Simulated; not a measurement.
# SnMnNi2, r2SCAN: a self-consistent calculation at fixed positions

Program: an electronic-structure code (development build), plane waves with its own PAW datasets. The cell is a known structure type with other elements put in, at an estimated volume. It was generated, and needn't be a real material.

## Input

Lengths are in Å, energies in eV and positions fractional. Keys for the starting density, mixing and convergence are left out.

```yaml
crystal:
  lattice:
    - [0.0, 3.02753, 3.02753]
    - [3.02753, 0.0, 3.02753]
    - [3.02753, 3.02753, 0.0]
  atoms:
    - { symbol: Sn, position: [0.5, 0.5, 0.5] }
    - { symbol: Mn, position: [0.0, 0.0, 0.0] }
    - { symbol: Ni, position: [0.25, 0.25, 0.25] }
    - { symbol: Ni, position: [0.75, 0.75, 0.75] }
kpoints:
  mp_grid: { grid: [5, 5, 5], shift: [0.0, 0.0, 0.0] }
magnetization:
  spin_polarized: true
  magnetic_field: -333.6
scf:
  occupations: { method: fermi_dirac }
hamiltonian:
  pseudopotentials: { kind: paw }
  xc: r2scan
basis:
  ecutwfc: 500
```

## Result

- Free energy: -21634.2940 eV per cell, -5408.5735 eV per atom (its zero depends on the PAW datasets)
- Energy extrapolated to zero smearing: -21634.2566 eV per cell
- Valence electrons: 65
- k-points at the start of the run: 10
- Spin: collinear
- Total spin moment of the cell: about -4.4 μB

Electrons near each atom are the smooth valence density's integral over a sphere (radii in Å: Sn 1.40, Mn 1.40, Ni 1.38). The spheres may overlap, only waves up to 11 Å⁻¹ are summed, and the values aren't ionic charges. The spin moments are the program's own, from other spheres that don't overlap.

| Atom | Electrons | Spin moment, μB |
|---|---|---|
| Sn 1 | 12.59 | 0.03 |
| Mn 2 | 14.38 | -3.87 |
| Ni 3 | 17.80 | -0.27 |
| Ni 4 | 17.80 | -0.27 |

Long-wave Fourier components of the smooth valence density, as its integral over the cell times exp(-iG·r), in electrons:

| h k l | d, Å | Re | Im |
|---|---|---|---|
| 0 0 1 | 3.496 | 2.08 | 0.00 |
| 0 1 0 | 3.496 | 2.08 | 0.00 |
| 1 0 0 | 3.496 | 2.08 | 0.00 |
| 1 1 1 | 3.496 | 2.08 | 0.00 |
| 0 1 1 | 3.027 | -8.82 | 0.00 |
| 1 0 1 | 3.027 | -8.82 | 0.00 |
| 1 1 0 | 3.027 | -8.82 | 0.00 |
| 0 1 -1 | 2.141 | 35.8 | 0.00 |
| 1 0 -1 | 2.141 | 35.8 | 0.00 |
| 1 1 2 | 2.141 | 35.8 | 0.00 |
| 1 2 1 | 2.141 | 35.8 | 0.00 |
| 1 -1 0 | 2.141 | 35.8 | 0.00 |
| 2 1 1 | 2.141 | 35.8 | 0.00 |
| 0 1 2 | 1.826 | 2.24 | 0.00 |

This state isn't known to be the ground state.
